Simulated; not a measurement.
# BiAgCs2Br6, LDA: a self-consistent calculation at fixed positions

Program: an electronic-structure code (development build), plane waves with its own PAW datasets. The cell is a slab in vacuum. It was generated, and needn't be a real material.

## Input

Lengths are in Å, energies in eV and positions fractional. Keys for the starting density, mixing and convergence are left out.

```yaml
crystal:
  lattice:
    - [7.920565, 0.0, 0.0]
    - [4.024268, 7.026067, 0.0]
    - [0.0, 0.0, 23.59584651]
  atoms:
    - { symbol: Bi, position: [0.056974, 0.028438, 0.389844] }
    - { symbol: Ag, position: [0.695739, 0.728823, 0.52911999] }
    - { symbol: Cs, position: [0.40949, 0.413398, 0.45845903] }
    - { symbol: Cs, position: [0.069532, 0.055948, 0.58587944] }
    - { symbol: Br, position: [0.588835, 0.535531, 0.59702989] }
    - { symbol: Br, position: [0.072193, 0.597577, 0.610156] }
    - { symbol: Br, position: [0.862736, 0.886877, 0.46120767] }
    - { symbol: Br, position: [0.41926, 0.842464, 0.46408716] }
    - { symbol: Br, position: [0.853129, 0.418108, 0.45915366] }
    - { symbol: Br, position: [0.573196, 0.066945, 0.59603721] }
kpoints:
  mp_grid: { grid: [3, 3, 1], shift: [0.5, 0.0, 0.0] }
magnetization:
  spin_polarized: false
scf:
  occupations: { method: fermi_dirac }
hamiltonian:
  pseudopotentials: { kind: paw }
  xc: lda
basis:
  ecutwfc: 420
```

## Result

- Free energy: -46722.3115 eV per cell, -4672.2311 eV per atom (its zero depends on the PAW datasets)
- Energy extrapolated to zero smearing: -46722.1861 eV per cell
- Valence electrons: 94
- k-points at the start of the run: 5
- Spin: not polarised

Electrons near each atom are the smooth valence density's integral over a sphere (radii in Å: Bi 1.40, Ag 1.40, Cs 1.40, Br 1.40). The spheres may overlap, only waves up to 11 Å⁻¹ are summed, and the values aren't ionic charges.

| Atom | Electrons |
|---|---|
| Bi 1 | 12.61 |
| Ag 2 | 17.96 |
| Cs 3 | 6.66 |
| Cs 4 | 6.65 |
| Br 5 | 5.95 |
| Br 6 | 5.89 |
| Br 7 | 5.96 |
| Br 8 | 6.06 |
| Br 9 | 5.96 |
| Br 10 | 5.92 |

Long-wave Fourier components of the smooth valence density, as its integral over the cell times exp(-iG·r), in electrons:

| h k l | d, Å | Re | Im |
|---|---|---|---|
| 0 0 1 | 23.596 | -82.8 | 3.82 |
| 0 0 2 | 11.798 | 54.4 | -5.75 |
| 0 0 3 | 7.865 | -21.4 | 4.99 |
| 0 1 0 | 7.026 | 8.17 | 17.3 |
| 1 1 0 | 6.927 | -0.17 | -13.4 |
| 1 0 0 | 6.873 | 3.86 | 14.8 |
| 0 1 1 | 6.734 | -10.2 | -24.6 |
| 0 1 -1 | 6.734 | -1.20 | -9.59 |
| 1 1 1 | 6.646 | -1.01 | 2.92 |
| 1 1 -1 | 6.646 | 6.31 | 21.6 |
| 1 0 1 | 6.599 | -6.21 | -22.5 |
| 1 0 -1 | 6.599 | 4.18 | -8.17 |
| 0 1 2 | 6.037 | 7.23 | 26.9 |
| 0 1 -2 | 6.037 | -8.00 | 5.95 |

This state isn't known to be the ground state.
